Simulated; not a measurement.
# Y2Br4O8, r2SCAN: a self-consistent calculation at fixed positions

Program: an electronic-structure code (development build), plane waves with its own PAW datasets. The cell is a known structure type with other elements put in, at an estimated volume. It was generated, and needn't be a real material.

## Input

Lengths are in Å, energies in eV and positions fractional. Keys for the starting density, mixing and convergence are left out.

```yaml
crystal:
  lattice:
    - [6.811656, 0.0, 0.0]
    - [-2.309082, 6.156257, 0.0]
    - [-0.542794, -1.480153, 8.699083]
  atoms:
    - { symbol: "Y", position: [0.1188, 0.986, 0.2615] }
    - { symbol: "Y", position: [0.8812, 0.014, 0.7385] }
    - { symbol: Br, position: [0.291, 0.7223, 0.0504] }
    - { symbol: Br, position: [0.709, 0.2777, 0.9496] }
    - { symbol: Br, position: [0.7505, 0.7607, 0.413] }
    - { symbol: Br, position: [0.2495, 0.2393, 0.587] }
    - { symbol: O, position: [0.8177, 0.8129, 0.0434] }
    - { symbol: O, position: [0.1823, 0.1871, 0.9566] }
    - { symbol: O, position: [0.9848, 0.2895, 0.2715] }
    - { symbol: O, position: [0.0152, 0.7105, 0.7285] }
    - { symbol: O, position: [0.4788, 0.2409, 0.2663] }
    - { symbol: O, position: [0.5212, 0.7591, 0.7337] }
    - { symbol: O, position: [0.2493, 0.7491, 0.4154] }
    - { symbol: O, position: [0.7507, 0.2509, 0.5846] }
kpoints:
  mp_grid: { grid: [3, 3, 2], shift: [0.0, 0.0, 0.5] }
magnetization:
  spin_polarized: false
scf:
  occupations: { method: fermi_dirac }
  lower_state_search: "off"
hamiltonian:
  pseudopotentials: { kind: paw }
  xc: r2scan
basis:
  ecutwfc: 500
```

## Result

- Free energy: -23408.6539 eV per cell, -1672.0467 eV per atom (its zero depends on the PAW datasets)
- Energy extrapolated to zero smearing: -23407.9912 eV per cell
- Valence electrons: 98
- k-points at the start of the run: 9
- Spin: not polarised

Electrons near each atom are the smooth valence density's integral over a sphere (radii in Å: Y 1.40, Br 1.40, O 0.95). The spheres may overlap, only waves up to 11 Å⁻¹ are summed, and the values aren't ionic charges.

| Atom | Electrons |
|---|---|
| Y 1 | 8.59 |
| Y 2 | 8.59 |
| Br 3 | 5.73 |
| Br 4 | 5.73 |
| Br 5 | 5.86 |
| Br 6 | 5.86 |
| O 7 | 5.22 |
| O 8 | 5.22 |
| O 9 | 5.19 |
| O 10 | 5.19 |
| O 11 | 5.21 |
| O 12 | 5.21 |
| O 13 | 5.17 |
| O 14 | 5.17 |

Long-wave Fourier components of the smooth valence density, as its integral over the cell times exp(-iG·r), in electrons:

| h k l | d, Å | Re | Im |
|---|---|---|---|
| 0 0 1 | 8.699 | -1.83 | 0.00 |
| 1 0 0 | 6.334 | 14.6 | 0.00 |
| 0 1 0 | 6.069 | 17.9 | 0.00 |
| 1 -1 0 | 5.491 | 9.01 | 0.00 |
| 1 0 -1 | 5.433 | 12.4 | 0.00 |
| 0 1 -1 | 5.423 | 4.11 | 0.00 |
| 1 0 1 | 4.856 | -10.7 | 0.00 |
| 1 -1 1 | 4.752 | -7.62 | 0.00 |
| 0 1 1 | 4.627 | -2.54 | 0.00 |
| 1 -1 -1 | 4.542 | 13.0 | 0.00 |
| 0 0 2 | 4.349 | -8.93 | 0.00 |
| 0 1 -2 | 3.855 | -6.78 | 0.00 |
| 1 0 -2 | 3.800 | -10.2 | 0.00 |
| 1 1 0 | 3.753 | 9.82 | 0.00 |

This state isn't known to be the ground state.
